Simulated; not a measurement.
# Ni2SrSb2, ωPBEh: a self-consistent calculation at fixed positions

Program: an electronic-structure code (development build), plane waves with its own PAW datasets. The cell matches entry 1538260 of the Crystallography Open Database, at 1.031 times its volume per atom.

## Input

Lengths are in Å, energies in eV and positions fractional. Keys for the starting density, mixing and convergence are left out.

```yaml
crystal:
  lattice:
    - [0.0, 4.464979, 0.0]
    - [4.464979, 0.0, 0.0]
    - [2.23249, 2.23249, -5.393837]
  atoms:
    - { symbol: Ni, position: [0.75, 0.25, 0.5], spin: 2.0 }
    - { symbol: Ni, position: [0.25, 0.75, 0.5], spin: 2.0 }
    - { symbol: Sr, position: [0.0, 0.0, 0.0], spin: 0.0 }
    - { symbol: Sb, position: [0.375, 0.375, 0.25], spin: 0.0 }
    - { symbol: Sb, position: [0.625, 0.625, 0.75], spin: 0.0 }
kpoints:
  mp_grid: { grid: [3, 3, 2], shift: [0, 0, 0] }
magnetization:
  spin_polarized: true
scf:
  occupations: { method: fermi_dirac }
hamiltonian:
  pseudopotentials: { kind: paw }
  xc: wpbeh
basis:
  ecutwfc: 420
```

## Result

The hybrid ran on the mesh above. Its free energy and density were then corrected to a 4×4×4 mesh, by adding the change that a PBE run showed between the two meshes.

- Free energy: -28195.6130 eV per cell, -5639.1226 eV per atom (its zero depends on the PAW datasets)
- Valence electrons: 76
- Spin: collinear, with every site's spin moment under 0.01 μB

Electrons near each atom are the smooth valence density's integral over a sphere (radii in Å: Ni 1.38, Sr 1.40, Sb 1.40). The spheres may overlap, only waves up to 11 Å⁻¹ are summed, and the values aren't ionic charges.

| Atom | Electrons |
|---|---|
| Ni 1 | 17.66 |
| Ni 2 | 17.66 |
| Sr 3 | 7.99 |
| Sb 4 | 13.28 |
| Sb 5 | 13.28 |

Long-wave Fourier components of the smooth valence density, as the integral over the cell of the density times exp(-iG·r), in electrons:

| h k l | d, Å | Re | Im |
|---|---|---|---|
| 0 0 1 | 5.394 | -25.5 | 0.00 |
| 0 1 0 | 4.126 | -9.32 | 0.00 |
| 0 1 1 | 4.126 | -9.32 | 0.00 |
| 1 0 0 | 4.126 | -9.32 | 0.00 |
| 1 0 1 | 4.126 | -9.32 | 0.00 |
| 1 1 1 | 3.157 | -4.77 | 0.00 |
| 1 -1 0 | 3.157 | -4.77 | 0.00 |
| 0 1 2 | 2.801 | 16.0 | 0.00 |
| 0 1 -1 | 2.801 | 16.0 | 0.00 |
| 1 0 2 | 2.801 | 16.0 | 0.00 |
| 1 0 -1 | 2.801 | 16.0 | 0.00 |
| 1 1 2 | 2.725 | 30.1 | 0.00 |
| 1 1 0 | 2.725 | 30.1 | 0.00 |
| 1 -1 1 | 2.725 | 30.1 | 0.00 |

This state isn't known to be the ground state.
